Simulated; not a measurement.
# O2, PBE: a self-consistent calculation at fixed positions

Program: an electronic-structure code (development build), plane waves with its own PAW datasets. The system is an isolated atom, molecule or cluster in a periodic box.

## Input

Lengths are in Å, energies in eV and positions fractional. Keys for the starting density, mixing and convergence are left out.

```yaml
crystal:
  lattice:
    - [10.082348, 0.0, 0.0]
    - [0.0, 12.723639, 0.0]
    - [0.0, 0.0, 12.511933]
  atoms:
    - { symbol: O, position: [0.072663, 0.180338, 0.103897] }
    - { symbol: O, position: [0.983752, 0.243221, 0.016893] }
kpoints:
  mp_grid: { grid: [1, 1, 1], shift: [0.0, 0.0, 0.0] }
magnetization:
  spin_polarized: false
scf:
  occupations: { method: fermi_dirac, width: 0.0624 }
  lower_state_search: "off"
hamiltonian:
  pseudopotentials: { kind: paw }
  xc: pbe
basis:
  ecutwfc: 420
```

## Result

- Free energy: -1126.4611 eV per cell, -563.2305 eV per atom (its zero depends on the PAW datasets)
- Energy extrapolated to zero smearing: -1126.3746 eV per cell
- Valence electrons: 12
- k-points at the start of the run: 1
- Spin: not polarised

Electrons near each atom are the smooth valence density's integral over a sphere (radii in Å: O 0.95). The spheres may overlap, only waves up to 11 Å⁻¹ are summed, and the values aren't ionic charges.

| Atom | Electrons |
|---|---|
| O 1 | 5.15 |
| O 2 | 5.15 |

Long-wave Fourier components of the smooth valence density, as its integral over the cell times exp(-iG·r), in electrons:

| h k l | d, Å | Re | Im |
|---|---|---|---|
| 0 1 0 | 12.724 | 2.74 | -11.2 |
| 0 0 1 | 12.512 | 10.5 | -4.19 |
| 1 0 0 | 10.082 | 11.0 | -1.96 |
| 0 1 1 | 8.921 | -1.59 | -11.3 |
| 0 1 -1 | 8.921 | 5.95 | -8.35 |
| 1 1 0 | 7.902 | 0.71 | -11.3 |
| 1 -1 0 | 7.902 | 4.09 | 9.22 |
| 1 0 1 | 7.851 | 8.21 | -5.11 |
| 1 0 -1 | 7.851 | 11.1 | 2.27 |
| 1 1 1 | 6.681 | -3.24 | -9.88 |
| 1 1 -1 | 6.681 | 4.66 | -9.84 |
| 1 -1 1 | 6.681 | 5.83 | 5.70 |
| 1 -1 -1 | 6.681 | 0.41 | 10.8 |
| 0 2 0 | 6.362 | -9.01 | -4.69 |

This state isn't known to be the ground state.
